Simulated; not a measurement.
# Yb3Pd3Pb3, PBE: a self-consistent calculation at fixed positions

Program: an electronic-structure code (development build), plane waves with its own PAW datasets. The cell is a known structure type with other elements put in, then strained and with its atoms displaced. It was generated, and needn't be a real material.

## Input

Lengths are in Å, energies in eV and positions fractional. Keys for the starting density, mixing and convergence are left out.

```yaml
crystal:
  lattice:
    - [3.792869, 6.603044, 0.04394]
    - [-3.934029, 6.684543, -0.053543]
    - [0.048735, -0.002772, 3.95363]
  atoms:
    - { symbol: Yb, position: [0.604081, 0.373183, 0.5249] }
    - { symbol: Yb, position: [0.404618, 0.009408, 0.516853] }
    - { symbol: Yb, position: [0.983058, 0.613696, 0.514604] }
    - { symbol: Pd, position: [0.023193, 0.99825, 0.503572] }
    - { symbol: Pd, position: [0.348726, 0.329156, 0.970418] }
    - { symbol: Pd, position: [0.658476, 0.686135, 0.995855] }
    - { symbol: Pb, position: [0.255159, 0.734081, 0.062542] }
    - { symbol: Pb, position: [0.730853, 0.011739, 0.005003] }
    - { symbol: Pb, position: [0.990915, 0.24824, 0.007963] }
kpoints:
  mp_grid: { grid: [3, 3, 5], shift: [0.0, 0.0, 0.5] }
magnetization:
  spin_polarized: true
scf:
  occupations: { method: fermi_dirac, width: 0.0504 }
hamiltonian:
  pseudopotentials: { kind: paw }
  xc: pbe
basis:
  ecutwfc: 420
```

## Result

- Free energy: -98027.5384 eV per cell, -10891.9487 eV per atom (its zero depends on the PAW datasets)
- Energy extrapolated to zero smearing: -98027.4894 eV per cell
- Valence electrons: 168
- k-points at the start of the run: 23
- Spin: collinear, with every site's spin moment under 0.01 μB

Electrons near each atom are the smooth valence density's integral over a sphere (radii in Å: Yb 1.40, Pd 1.40, Pb 1.40). The spheres may overlap, only waves up to 11 Å⁻¹ are summed, and the values aren't ionic charges.

| Atom | Electrons |
|---|---|
| Yb 1 | 22.09 |
| Yb 2 | 22.08 |
| Yb 3 | 22.03 |
| Pd 4 | 17.52 |
| Pd 5 | 17.37 |
| Pd 6 | 17.29 |
| Pb 7 | 12.20 |
| Pb 8 | 12.23 |
| Pb 9 | 12.19 |

Long-wave Fourier components of the smooth valence density, as the integral over the cell of the density times exp(-iG·r), in electrons:

| h k l | d, Å | Re | Im |
|---|---|---|---|
| 0 1 0 | 6.739 | 3.22 | -2.69 |
| 1 1 0 | 6.643 | -2.83 | 4.13 |
| 1 0 0 | 6.617 | -5.67 | 1.93 |
| 0 0 1 | 3.953 | -14.6 | 5.52 |
| 1 2 0 | 3.877 | 7.30 | -29.0 |
| 1 -1 0 | 3.862 | 4.03 | -25.3 |
| 2 1 0 | 3.807 | 7.91 | 8.53 |
| 0 1 -1 | 3.443 | -13.9 | 3.51 |
| 1 0 1 | 3.425 | -11.0 | -2.82 |
| 1 1 -1 | 3.398 | -3.10 | 3.88 |
| 1 1 1 | 3.395 | -7.33 | -4.91 |
| 0 1 1 | 3.377 | -2.60 | -0.92 |
| 0 2 0 | 3.370 | 7.97 | -3.17 |
| 1 0 -1 | 3.363 | -6.87 | 4.54 |

This state isn't known to be the ground state.
